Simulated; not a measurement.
# Ge2O6Al2, r2SCAN: a self-consistent calculation at fixed positions

Program: an electronic-structure code (development build), plane waves with its own PAW datasets. The cell is a known structure type with other elements put in, then strained and with its atoms displaced. It was generated, and needn't be a real material.

## Input

Lengths are in Å, energies in eV and positions fractional. Keys for the starting density, mixing and convergence are left out.

```yaml
crystal:
  lattice:
    - [2.518939, 1.455111, 4.093107]
    - [-2.519569, 1.456742, 4.092916]
    - [0.001097, -2.907728, 4.09155]
  atoms:
    - { symbol: Ge, position: [0.283861, 0.228867, 0.240064] }
    - { symbol: Ge, position: [0.732206, 0.748524, 0.756967] }
    - { symbol: O, position: [0.765828, 0.72286, 0.247632] }
    - { symbol: O, position: [0.27834, 0.771666, 0.726242] }
    - { symbol: O, position: [0.715819, 0.262744, 0.802982] }
    - { symbol: O, position: [0.189834, 0.294035, 0.747365] }
    - { symbol: O, position: [0.762514, 0.202116, 0.284834] }
    - { symbol: O, position: [0.262438, 0.767268, 0.197796] }
    - { symbol: Al, position: [0.98723, 0.992208, 0.004353] }
    - { symbol: Al, position: [0.526104, 0.4989, 0.495442] }
kpoints:
  mp_grid: { grid: [5, 5, 5], shift: [0.0, 0.0, 0.0] }
magnetization:
  spin_polarized: false
scf:
  occupations: { method: methfessel_paxton, width: 0.14 }
  lower_state_search: "off"
hamiltonian:
  pseudopotentials: { kind: paw }
  xc: r2scan
basis:
  ecutwfc: 500
```

## Result

- Free energy: -13097.8074 eV per cell, -1309.7807 eV per atom (its zero depends on the PAW datasets)
- Energy extrapolated to zero smearing: -13097.8053 eV per cell
- Valence electrons: 70
- k-points at the start of the run: 63
- Spin: not polarised

Electrons near each atom are the smooth valence density's integral over a sphere (radii in Å: Ge 1.40, O 0.95, Al 1.40). The spheres may overlap, only waves up to 11 Å⁻¹ are summed, and the values aren't ionic charges.

| Atom | Electrons |
|---|---|
| Ge 1 | 12.48 |
| Ge 2 | 12.48 |
| O 3 | 5.93 |
| O 4 | 5.84 |
| O 5 | 5.91 |
| O 6 | 5.75 |
| O 7 | 5.83 |
| O 8 | 5.81 |
| Al 9 | 6.39 |
| Al 10 | 5.18 |

Long-wave Fourier components of the smooth valence density, as its integral over the cell times exp(-iG·r), in electrons:

| h k l | d, Å | Re | Im |
|---|---|---|---|
| 0 1 0 | 4.113 | 1.47 | 0.45 |
| 1 0 0 | 4.111 | -3.06 | 0.75 |
| 0 0 1 | 4.111 | 2.64 | -0.06 |
| 1 1 1 | 4.093 | 3.84 | 0.28 |
| 1 1 0 | 3.558 | -9.42 | -2.01 |
| 1 0 1 | 3.557 | -9.34 | 0.01 |
| 0 1 1 | 3.555 | -9.60 | -3.32 |
| 0 1 -1 | 2.520 | 9.61 | 3.14 |
| 1 -1 0 | 2.519 | 8.56 | -0.31 |
| 1 0 -1 | 2.519 | 8.82 | -0.72 |
| 1 2 1 | 2.511 | 9.89 | 0.31 |
| 2 1 1 | 2.511 | 9.40 | -4.19 |
| 1 1 2 | 2.510 | 10.6 | 2.69 |
| 1 -1 1 | 2.149 | -4.60 | -1.20 |

This state isn't known to be the ground state.
